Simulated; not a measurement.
# Si3Ti6, PBE: a self-consistent calculation at fixed positions

Program: an electronic-structure code (development build), plane waves with its own PAW datasets. The cell is a known structure type with other elements put in, then strained and with its atoms displaced. It was generated, and needn't be a real material.

## Input

Lengths are in Å, energies in eV and positions fractional. Keys for the starting density, mixing and convergence are left out.

```yaml
crystal:
  lattice:
    - [3.516033, 6.068174, 0.120091]
    - [-3.397524, 5.999753, 0.105541]
    - [0.00714, 0.063927, 3.374768]
  atoms:
    - { symbol: Si, position: [0.330271, 0.325008, 0.508771] }
    - { symbol: Si, position: [0.663584, 0.669211, 0.483887] }
    - { symbol: Ti, position: [0.599756, 0.399717, 0.95803] }
    - { symbol: Ti, position: [0.393743, 0.996887, 0.021378] }
    - { symbol: Ti, position: [0.989419, 0.602194, 0.017749] }
    - { symbol: Ti, position: [0.247853, 0.74145, 0.481984] }
    - { symbol: Ti, position: [0.769986, 0.987005, 0.481314] }
    - { symbol: Ti, position: [0.9844, 0.259093, 0.493256] }
    - { symbol: Si, position: [0.97809, 0.008289, 0.023084] }
kpoints:
  mp_grid: { grid: [3, 3, 5], shift: [0.0, 0.0, 0.5] }
magnetization:
  spin_polarized: false
scf:
  occupations: { method: cold, width: 0.0104 }
  lower_state_search: "off"
hamiltonian:
  pseudopotentials: { kind: paw }
  xc: pbe
basis:
  ecutwfc: 420
```

## Result

- Free energy: -16910.3763 eV per cell, -1878.9307 eV per atom (its zero depends on the PAW datasets)
- Energy extrapolated to zero smearing: -16910.3764 eV per cell
- Valence electrons: 84
- k-points at the start of the run: 23
- Spin: not polarised

Electrons near each atom are the smooth valence density's integral over a sphere (radii in Å: Si 1.40, Ti 1.40). The spheres may overlap, only waves up to 11 Å⁻¹ are summed, and the values aren't ionic charges.

| Atom | Electrons |
|---|---|
| Si 1 | 3.50 |
| Si 2 | 3.61 |
| Ti 3 | 10.92 |
| Ti 4 | 10.87 |
| Ti 5 | 10.95 |
| Ti 6 | 11.08 |
| Ti 7 | 11.33 |
| Ti 8 | 11.17 |
| Si 9 | 4.23 |

Long-wave Fourier components of the smooth valence density, as its integral over the cell times exp(-iG·r), in electrons:

| h k l | d, Å | Re | Im |
|---|---|---|---|
| 1 0 0 | 6.049 | 5.63 | 1.67 |
| 1 1 0 | 6.030 | 4.78 | -0.07 |
| 0 1 0 | 5.947 | 3.11 | 0.95 |
| 2 1 0 | 3.505 | -13.5 | 2.49 |
| 1 -1 0 | 3.456 | -13.1 | -1.27 |
| 1 2 0 | 3.446 | -14.6 | -1.14 |
| 0 0 1 | 3.373 | -1.86 | -2.40 |
| 2 0 0 | 3.024 | 3.96 | 4.55 |
| 2 2 0 | 3.015 | 4.49 | 1.72 |
| 1 1 1 | 2.992 | -9.92 | 1.40 |
| 1 0 1 | 2.974 | -11.6 | -2.54 |
| 0 2 0 | 2.974 | 4.16 | 1.30 |
| 0 1 1 | 2.954 | -6.18 | -3.06 |
| 1 0 -1 | 2.919 | -8.73 | 1.80 |

This state isn't known to be the ground state.
